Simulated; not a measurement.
# O6Tl6F2C2, a composed functional: a self-consistent calculation at fixed positions

Program: an electronic-structure code (development build), plane waves with its own PAW datasets. The cell is a slab in vacuum. It was generated, and needn't be a real material.

## Input

Lengths are in Å, energies in eV and positions fractional. Keys for the starting density, mixing and convergence are left out.

```yaml
crystal:
  lattice:
    - [7.295388, 0.0, 0.0]
    - [3.81358, -6.550871, 0.0]
    - [0.0, 0.0, 21.65026493]
  atoms:
    - { symbol: O, position: [0.501222, 0.691916, 0.39831175] }
    - { symbol: O, position: [0.469554, 0.343318, 0.53192582] }
    - { symbol: O, position: [0.150602, 0.845619, 0.3926049] }
    - { symbol: O, position: [0.799396, 0.214342, 0.53381389] }
    - { symbol: O, position: [0.301536, 0.027577, 0.39668344] }
    - { symbol: O, position: [0.68145, 0.006157, 0.53712247] }
    - { symbol: Tl, position: [0.921531, 0.247323, 0.39698584] }
    - { symbol: Tl, position: [0.066369, 0.781578, 0.53459471] }
    - { symbol: Tl, position: [0.72929, 0.867216, 0.39802098] }
    - { symbol: Tl, position: [0.238889, 0.178872, 0.53282837] }
    - { symbol: F, position: [0.967479, 0.535184, 0.60739511] }
    - { symbol: F, position: [0.993981, 0.493895, 0.46433991] }
    - { symbol: C, position: [0.328778, 0.833827, 0.39930115] }
    - { symbol: C, position: [0.662084, 0.178451, 0.53588573] }
    - { symbol: Tl, position: [0.375757, 0.391668, 0.3953676] }
    - { symbol: Tl, position: [0.636639, 0.61631, 0.53798781] }
kpoints:
  mp_grid: { grid: [3, 3, 1], shift: [0.5, 0.0, 0.0] }
magnetization:
  spin_polarized: false
scf:
  occupations: { method: fermi_dirac }
  lower_state_search: "off"
hamiltonian:
  pseudopotentials: { kind: paw }
  xc: { exchange: pbe, correlation: pbe }
efield:
  axis: 3
  dipole_correction: true
basis:
  ecutwfc: 420
```

## Result

- Free energy: -74185.3397 eV per cell, -4636.5837 eV per atom (its zero depends on the PAW datasets)
- Energy extrapolated to zero smearing: -74185.3385 eV per cell
- Valence electrons: 136
- k-points at the start of the run: 5
- Spin: not polarised

Electrons near each atom are the smooth valence density's integral over a sphere (radii in Å: O 0.95, Tl 1.40, F 0.96, C 1.06). The spheres may overlap, only waves up to 11 Å⁻¹ are summed, and the values aren't ionic charges.

| Atom | Electrons |
|---|---|
| O 1 | 6.10 |
| O 2 | 5.85 |
| O 3 | 5.95 |
| O 4 | 6.14 |
| O 5 | 5.81 |
| O 6 | 6.00 |
| Tl 7 | 11.16 |
| Tl 8 | 11.14 |
| Tl 9 | 11.12 |
| Tl 10 | 11.14 |
| F 11 | 6.59 |
| F 12 | 6.63 |
| C 13 | 6.26 |
| C 14 | 6.58 |
| Tl 15 | 11.10 |
| Tl 16 | 11.12 |

Long-wave Fourier components of the smooth valence density, as its integral over the cell times exp(-iG·r), in electrons:

| h k l | d, Å | Re | Im |
|---|---|---|---|
| 0 0 1 | 21.650 | -119 | -20.3 |
| 0 0 2 | 10.825 | 76.0 | 27.4 |
| 0 0 3 | 7.217 | -25.5 | -15.6 |
| 0 1 0 | 6.551 | -1.89 | -1.94 |
| 1 1 0 | 6.442 | -5.20 | -0.52 |
| 1 0 0 | 6.305 | 3.78 | 2.24 |
| 0 1 1 | 6.270 | 2.95 | -3.91 |
| 0 1 -1 | 6.270 | 0.71 | 9.09 |
| 1 1 1 | 6.175 | 0.09 | -5.14 |
| 1 1 -1 | 6.175 | 9.04 | 4.31 |
| 1 0 1 | 6.053 | -8.59 | 1.98 |
| 1 0 -1 | 6.053 | 2.09 | -7.55 |
| 0 1 2 | 5.604 | -4.00 | 4.90 |
| 0 1 -2 | 5.604 | 0.60 | -13.5 |

This state isn't known to be the ground state.
